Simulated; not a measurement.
# Ni2As4, a composed functional: a self-consistent calculation at fixed positions

Program: an electronic-structure code (development build), plane waves with its own PAW datasets. The cell is strained, with displaced atoms. It was generated, and needn't be a real material.

## Input

Lengths are in Å, energies in eV and positions fractional. Keys for the starting density, mixing and convergence are left out.

```yaml
crystal:
  lattice:
    - [4.735211, -0.009682, 0.102664]
    - [-0.011793, 5.844986, -0.116857]
    - [0.076484, -0.071478, 3.607193]
  atoms:
    - { symbol: Ni, position: [0.976019, 0.975121, 0.979691], spin: 2.0 }
    - { symbol: Ni, position: [0.493214, 0.482099, 0.49068], spin: 2.0 }
    - { symbol: As, position: [0.197153, 0.376934, 0.960609], spin: 0.0 }
    - { symbol: As, position: [0.808318, 0.639336, 0.022659], spin: 0.0 }
    - { symbol: As, position: [0.703811, 0.145675, 0.49783], spin: 0.0 }
    - { symbol: As, position: [0.302312, 0.864883, 0.540345], spin: 0.0 }
kpoints:
  mp_grid: { grid: [4, 3, 5], shift: [0, 0, 0] }
magnetization:
  spin_polarized: true
scf:
  occupations: { method: fermi_dirac }
hamiltonian:
  pseudopotentials: { kind: paw }
  xc:
    exchange: pbe
    correlation: pbe
    exx: { coeff: 0.156, omega: 0.292 }
basis:
  ecutwfc: 420
```

## Result

- Free energy: -31104.9875 eV per cell, -5184.1646 eV per atom (its zero depends on the PAW datasets)
- Energy extrapolated to zero smearing: -31104.9469 eV per cell
- Valence electrons: 96
- k-points at the start of the run: 31
- Spin: collinear
- Total spin moment of the cell: about -0.1 μB

Electrons near each atom are the smooth valence density's integral over a sphere (radii in Å: Ni 1.38, As 1.40). The spheres may overlap, only waves up to 11 Å⁻¹ are summed, and the values aren't ionic charges. The spin moments are the program's own, from other spheres that don't overlap.

| Atom | Electrons | Spin moment, μB |
|---|---|---|
| Ni 1 | 18.20 | -0.06 |
| Ni 2 | 18.17 | -0.06 |
| As 3 | 14.16 | 0.00 |
| As 4 | 14.30 | 0.00 |
| As 5 | 14.17 | 0.00 |
| As 6 | 14.11 | 0.00 |

Long-wave Fourier components of the smooth valence density, as the integral over the cell of the density times exp(-iG·r), in electrons:

| h k l | d, Å | Re | Im |
|---|---|---|---|
| 0 1 0 | 5.841 | -1.23 | 1.08 |
| 1 0 0 | 4.732 | 0.77 | 1.72 |
| 1 -1 0 | 3.682 | 19.1 | -1.08 |
| 1 1 0 | 3.672 | 20.3 | 7.59 |
| 0 0 1 | 3.603 | -0.19 | 4.79 |
| 0 1 -1 | 3.122 | 0.50 | 1.95 |
| 0 1 1 | 3.013 | 1.52 | 8.40 |
| 1 0 1 | 2.927 | 45.0 | 4.28 |
| 0 2 0 | 2.921 | 20.7 | 7.60 |
| 1 0 -1 | 2.809 | 32.7 | 0.22 |
| 1 -1 1 | 2.654 | 22.6 | 0.26 |
| 1 1 1 | 2.582 | -26.0 | 4.24 |
| 1 1 -1 | 2.561 | -26.4 | 2.00 |
| 1 -1 -1 | 2.503 | 26.0 | 1.72 |

This state isn't known to be the ground state.
